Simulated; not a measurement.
# O4Pb2Bi2Tl2, a composed functional: a self-consistent calculation at fixed positions

Program: an electronic-structure code (development build), plane waves with its own PAW datasets. The cell is a crystal's, with a point defect. It was generated, and needn't be a real material.

## Input

Lengths are in Å, energies in eV and positions fractional. Keys for the starting density, mixing and convergence are left out.

```yaml
crystal:
  lattice:
    - [5.842541, 0.024946, -0.015485]
    - [2.892358, -6.745154, -0.053445]
    - [0.014901, -0.037946, -5.4709]
  atoms:
    - { symbol: O, position: [0.259618, 0.997732, 0.005625] }
    - { symbol: O, position: [0.74313, 0.002411, 0.491582] }
    - { symbol: O, position: [0.752326, 0.989091, 0.994657] }
    - { symbol: Pb, position: [0.243254, 0.994847, 0.502178] }
    - { symbol: Pb, position: [0.741029, 0.492392, 0.754248] }
    - { symbol: O, position: [0.262608, 0.50035, 0.245856] }
    - { symbol: Bi, position: [0.062306, 0.855278, 0.757714] }
    - { symbol: Bi, position: [0.935183, 0.145395, 0.229827] }
    - { symbol: Tl, position: [0.381258, 0.198597, 0.726504] }
    - { symbol: Tl, position: [0.604348, 0.798754, 0.234492] }
kpoints:
  mp_grid: { grid: [4, 3, 4], shift: [0.0, 0.0, 0.0] }
magnetization:
  spin_polarized: false
scf:
  occupations: { method: tetrahedron }
  lower_state_search: "off"
hamiltonian:
  pseudopotentials: { kind: paw }
  xc: { exchange: slater, correlation: vwn5 }
total_charge: 2
basis:
  ecutwfc: 420
```

## Result

- Free energy: -71894.5286 eV per cell, -7189.4529 eV per atom (its zero depends on the PAW datasets)
- Valence electrons: 106
- k-points at the start of the run: 26
- Spin: not polarised

Electrons near each atom are the smooth valence density's integral over a sphere (radii in Å: O 0.95, Pb 1.40, Bi 1.40, Tl 1.40). The spheres may overlap, only waves up to 11 Å⁻¹ are summed, and the values aren't ionic charges.

| Atom | Electrons |
|---|---|
| O 1 | 5.60 |
| O 2 | 5.53 |
| O 3 | 5.55 |
| Pb 4 | 13.16 |
| Pb 5 | 11.69 |
| O 6 | 5.14 |
| Bi 7 | 13.15 |
| Bi 8 | 13.09 |
| Tl 9 | 11.37 |
| Tl 10 | 11.30 |

Long-wave Fourier components of the smooth valence density, as its integral over the cell times exp(-iG·r), in electrons:

| h k l | d, Å | Re | Im |
|---|---|---|---|
| 0 1 0 | 6.757 | 33.9 | 0.24 |
| 0 0 1 | 5.471 | -3.69 | 5.20 |
| 1 0 0 | 5.380 | 4.83 | -0.79 |
| 1 1 0 | 5.346 | 4.71 | -11.7 |
| 0 1 1 | 4.281 | -2.87 | -2.69 |
| 0 1 -1 | 4.223 | -5.54 | 5.93 |
| 1 1 1 | 3.844 | -3.40 | 2.71 |
| 1 0 -1 | 3.837 | -3.03 | 5.35 |
| 1 0 1 | 3.835 | 5.80 | 6.64 |
| 1 1 -1 | 3.804 | 5.13 | 2.49 |
| 1 -1 0 | 3.582 | 11.1 | -7.37 |
| 1 2 0 | 3.553 | 4.95 | 0.00 |
| 0 2 0 | 3.378 | 18.6 | 1.69 |
| 1 -1 -1 | 3.007 | -39.3 | 4.71 |

This state isn't known to be the ground state.
